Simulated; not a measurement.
# K2GaO6, PBE: a self-consistent calculation at fixed positions

Program: an electronic-structure code (development build), plane waves with its own PAW datasets. The cell is a known structure type with other elements put in, at an estimated volume. It was generated, and needn't be a real material.

## Input

Lengths are in Å, energies in eV and positions fractional. Keys for the starting density, mixing and convergence are left out.

```yaml
crystal:
  lattice:
    - [2.720675, 4.712344, 0.0]
    - [-2.720675, 4.712344, 0.0]
    - [0.0, 0.0, 4.502184]
  atoms:
    - { symbol: K, position: [0.3333, 0.3334, 0.7] }
    - { symbol: K, position: [0.6667, 0.6666, 0.3] }
    - { symbol: Ga, position: [0.0, 0.0, 0.0] }
    - { symbol: O, position: [0.148, 0.704, 0.22] }
    - { symbol: O, position: [0.148, 0.148, 0.22] }
    - { symbol: O, position: [0.704, 0.148, 0.22] }
    - { symbol: O, position: [0.852, 0.296, 0.78] }
    - { symbol: O, position: [0.296, 0.852, 0.78] }
    - { symbol: O, position: [0.852, 0.852, 0.78] }
kpoints:
  mp_grid: { grid: [4, 4, 4], shift: [0.0, 0.0, 0.5] }
magnetization:
  spin_polarized: false
scf:
  occupations: { method: fermi_dirac, width: 0.1069 }
  lower_state_search: "off"
hamiltonian:
  pseudopotentials: { kind: paw }
  xc: pbe
basis:
  ecutwfc: 420
```

## Result

- Free energy: -10245.9964 eV per cell, -1138.4440 eV per atom (its zero depends on the PAW datasets)
- Energy extrapolated to zero smearing: -10245.7296 eV per cell
- Valence electrons: 67
- k-points at the start of the run: 20
- Spin: not polarised

Electrons near each atom are the smooth valence density's integral over a sphere (radii in Å: K 1.40, Ga 1.40, O 0.95). The spheres may overlap, only waves up to 11 Å⁻¹ are summed, and the values aren't ionic charges.

| Atom | Electrons |
|---|---|
| K 1 | 7.89 |
| K 2 | 7.89 |
| Ga 3 | 16.51 |
| O 4 | 5.48 |
| O 5 | 5.48 |
| O 6 | 5.48 |
| O 7 | 5.48 |
| O 8 | 5.48 |
| O 9 | 5.48 |

Long-wave Fourier components of the smooth valence density, as its integral over the cell times exp(-iG·r), in electrons:

| h k l | d, Å | Re | Im |
|---|---|---|---|
| 0 1 0 | 4.712 | 13.6 | 0.00 |
| 1 0 0 | 4.712 | 13.6 | 0.00 |
| 1 1 0 | 4.712 | 13.6 | 0.00 |
| 0 0 1 | 4.502 | 12.4 | 0.00 |
| 0 1 1 | 3.255 | 15.7 | 0.00 |
| 0 1 -1 | 3.255 | 9.42 | 0.00 |
| 1 0 1 | 3.255 | 15.7 | 0.00 |
| 1 0 -1 | 3.255 | 9.42 | 0.00 |
| 1 1 1 | 3.255 | 9.42 | 0.00 |
| 1 1 -1 | 3.255 | 15.7 | 0.00 |
| 1 -1 0 | 2.721 | 10.5 | 0.00 |
| 1 2 0 | 2.721 | 10.5 | 0.00 |
| 2 1 0 | 2.721 | 10.5 | 0.00 |
| 0 2 0 | 2.356 | -6.12 | 0.00 |

This state isn't known to be the ground state.
